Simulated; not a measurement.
# AsC4H11, PBE: a self-consistent calculation at fixed positions

Program: an electronic-structure code (development build), plane waves with its own PAW datasets. The system is an isolated atom, molecule or cluster in a periodic box.

## Input

Lengths are in Å, energies in eV and positions fractional. Keys for the starting density, mixing and convergence are left out.

```yaml
crystal:
  lattice:
    - [11.902306, 0.0, 0.0]
    - [0.0, 12.187482, 0.0]
    - [0.0, 0.0, 11.237682]
  atoms:
    - { symbol: As, position: [0.407898755, 0.404708892, 0.507928905] }
    - { symbol: C, position: [0.391370845, 0.532845519, 0.389302881] }
    - { symbol: C, position: [0.380249366, 0.631483374, 0.4332729] }
    - { symbol: C, position: [0.541687928, 0.455853933, 0.586664478] }
    - { symbol: C, position: [0.628458295, 0.38088262, 0.569358999] }
    - { symbol: H, position: [0.445908045, 0.328965879, 0.431593407] }
    - { symbol: H, position: [0.489669452, 0.521643337, 0.348904178] }
    - { symbol: H, position: [0.347827356, 0.513192965, 0.32376992] }
    - { symbol: H, position: [0.383295278, 0.701462264, 0.382692499] }
    - { symbol: H, position: [0.44859326, 0.658658288, 0.50647921] }
    - { symbol: H, position: [0.305690631, 0.647597938, 0.482483272] }
    - { symbol: H, position: [0.516864033, 0.456958757, 0.67623008] }
    - { symbol: H, position: [0.561287727, 0.522552281, 0.544054022] }
    - { symbol: H, position: [0.644014563, 0.353496, 0.485243661] }
    - { symbol: H, position: [0.694309369, 0.384045591, 0.619870525] }
    - { symbol: H, position: [0.585518767, 0.298537736, 0.616574957] }
kpoints:
  mp_grid: { grid: [1, 1, 1], shift: [0.0, 0.0, 0.0] }
magnetization:
  spin_polarized: false
scf:
  occupations: { method: fermi_dirac }
  lower_state_search: "off"
hamiltonian:
  pseudopotentials: { kind: paw }
  xc: pbe
basis:
  ecutwfc: 420
```

## Result

- Free energy: -6031.7039 eV per cell, -376.9815 eV per atom (its zero depends on the PAW datasets)
- Energy extrapolated to zero smearing: -6031.7039 eV per cell
- Valence electrons: 42
- k-points at the start of the run: 1
- Spin: not polarised

Electrons near each atom are the smooth valence density's integral over a sphere (radii in Å: As 1.40, C 1.06, H 0.66). The spheres may overlap, only waves up to 11 Å⁻¹ are summed, and the values aren't ionic charges.

| Atom | Electrons |
|---|---|
| As 1 | 14.71 |
| C 2 | 4.81 |
| C 3 | 5.00 |
| C 4 | 4.91 |
| C 5 | 4.92 |
| H 6 | 0.86 |
| H 7 | 0.72 |
| H 8 | 1.11 |
| H 9 | 0.96 |
| H 10 | 0.76 |
| H 11 | 0.91 |
| H 12 | 0.93 |
| H 13 | 1.05 |
| H 14 | 0.97 |
| H 15 | 1.05 |
| H 16 | 0.74 |

Long-wave Fourier components of the smooth valence density, as the integral over the cell of the density times exp(-iG·r), in electrons:

| h k l | d, Å | Re | Im |
|---|---|---|---|
| 0 1 0 | 12.188 | -32.3 | -8.91 |
| 1 0 0 | 11.902 | -32.4 | -9.73 |
| 0 0 1 | 11.238 | -36.0 | -0.05 |
| 1 1 0 | 8.515 | 28.2 | 15.1 |
| 1 -1 0 | 8.515 | 22.2 | 0.42 |
| 0 1 1 | 8.262 | 32.8 | 8.45 |
| 0 1 -1 | 8.262 | 22.3 | 8.29 |
| 1 0 1 | 8.171 | 21.7 | 8.53 |
| 1 0 -1 | 8.171 | 34.0 | 9.07 |
| 1 1 1 | 6.787 | -22.7 | -13.7 |
| 1 1 -1 | 6.787 | -24.4 | -13.9 |
| 1 -1 1 | 6.787 | -11.2 | 0.42 |
| 1 -1 -1 | 6.787 | -27.9 | -0.43 |
| 0 2 0 | 6.094 | 11.7 | 13.6 |

This state isn't known to be the ground state.
